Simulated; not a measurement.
# TiCs2Cl6F, r2SCAN: a self-consistent calculation at fixed positions

Program: an electronic-structure code (development build), plane waves with its own PAW datasets. The cell is a crystal's, with a point defect. It was generated, and needn't be a real material.

## Input

Lengths are in Å, energies in eV and positions fractional. Keys for the starting density, mixing and convergence are left out.

```yaml
crystal:
  lattice:
    - [0.224493, 5.285174, 5.367125]
    - [5.53749, 0.123103, 5.468516]
    - [5.551107, 5.400182, 0.109485]
  atoms:
    - { symbol: Ti, position: [0.029071, 0.993372, 0.98142] }
    - { symbol: Cs, position: [0.248746, 0.260148, 0.226381] }
    - { symbol: Cs, position: [0.764153, 0.717654, 0.781052] }
    - { symbol: Cl, position: [0.776097, 0.203799, 0.244194] }
    - { symbol: Cl, position: [0.248463, 0.740721, 0.244254] }
    - { symbol: Cl, position: [0.207076, 0.779891, 0.754626] }
    - { symbol: Cl, position: [0.766782, 0.235177, 0.772811] }
    - { symbol: Cl, position: [0.262582, 0.235263, 0.748778] }
    - { symbol: Cl, position: [0.760803, 0.801413, 0.20044] }
    - { symbol: F, position: [0.538339, 0.513098, 0.533446] }
kpoints:
  mp_grid: { grid: [3, 3, 3], shift: [0.5, 0.0, 0.5] }
magnetization:
  spin_polarized: false
scf:
  occupations: { method: fermi_dirac }
  lower_state_search: "off"
hamiltonian:
  pseudopotentials: { kind: paw }
  xc: r2scan
basis:
  ecutwfc: 500
```

## Result

- Free energy: -21201.6230 eV per cell, -2120.1623 eV per atom (its zero depends on the PAW datasets)
- Energy extrapolated to zero smearing: -21201.5124 eV per cell
- Valence electrons: 79
- k-points at the start of the run: 14
- Spin: not polarised

Electrons near each atom are the smooth valence density's integral over a sphere (radii in Å: Ti 1.40, Cs 1.40, Cl 1.28, F 0.96). The spheres may overlap, only waves up to 11 Å⁻¹ are summed, and the values aren't ionic charges.

| Atom | Electrons |
|---|---|
| Ti 1 | 10.48 |
| Cs 2 | 6.67 |
| Cs 3 | 6.67 |
| Cl 4 | 6.15 |
| Cl 5 | 6.14 |
| Cl 6 | 6.16 |
| Cl 7 | 6.12 |
| Cl 8 | 6.14 |
| Cl 9 | 6.14 |
| F 10 | 6.49 |

Long-wave Fourier components of the smooth valence density, as its integral over the cell times exp(-iG·r), in electrons:

| h k l | d, Å | Re | Im |
|---|---|---|---|
| 1 1 1 | 6.360 | 6.08 | 3.09 |
| 0 0 1 | 6.193 | 9.02 | 2.68 |
| 0 1 0 | 6.168 | 7.18 | 0.69 |
| 1 0 0 | 6.018 | 7.18 | -0.12 |
| 0 1 1 | 5.425 | 15.5 | -0.78 |
| 1 1 0 | 5.360 | 15.5 | -0.19 |
| 1 0 1 | 5.277 | 15.0 | -0.01 |
| 1 2 1 | 3.889 | 13.7 | -2.33 |
| 1 1 2 | 3.869 | 12.3 | -2.60 |
| 2 1 1 | 3.761 | 11.8 | -3.17 |
| 0 1 -1 | 3.760 | 14.1 | 2.47 |
| 1 0 -1 | 3.741 | 13.9 | -1.07 |
| 1 -1 0 | 3.701 | 14.0 | -2.21 |
| 1 2 2 | 3.337 | 4.38 | 4.81 |

This state isn't known to be the ground state.
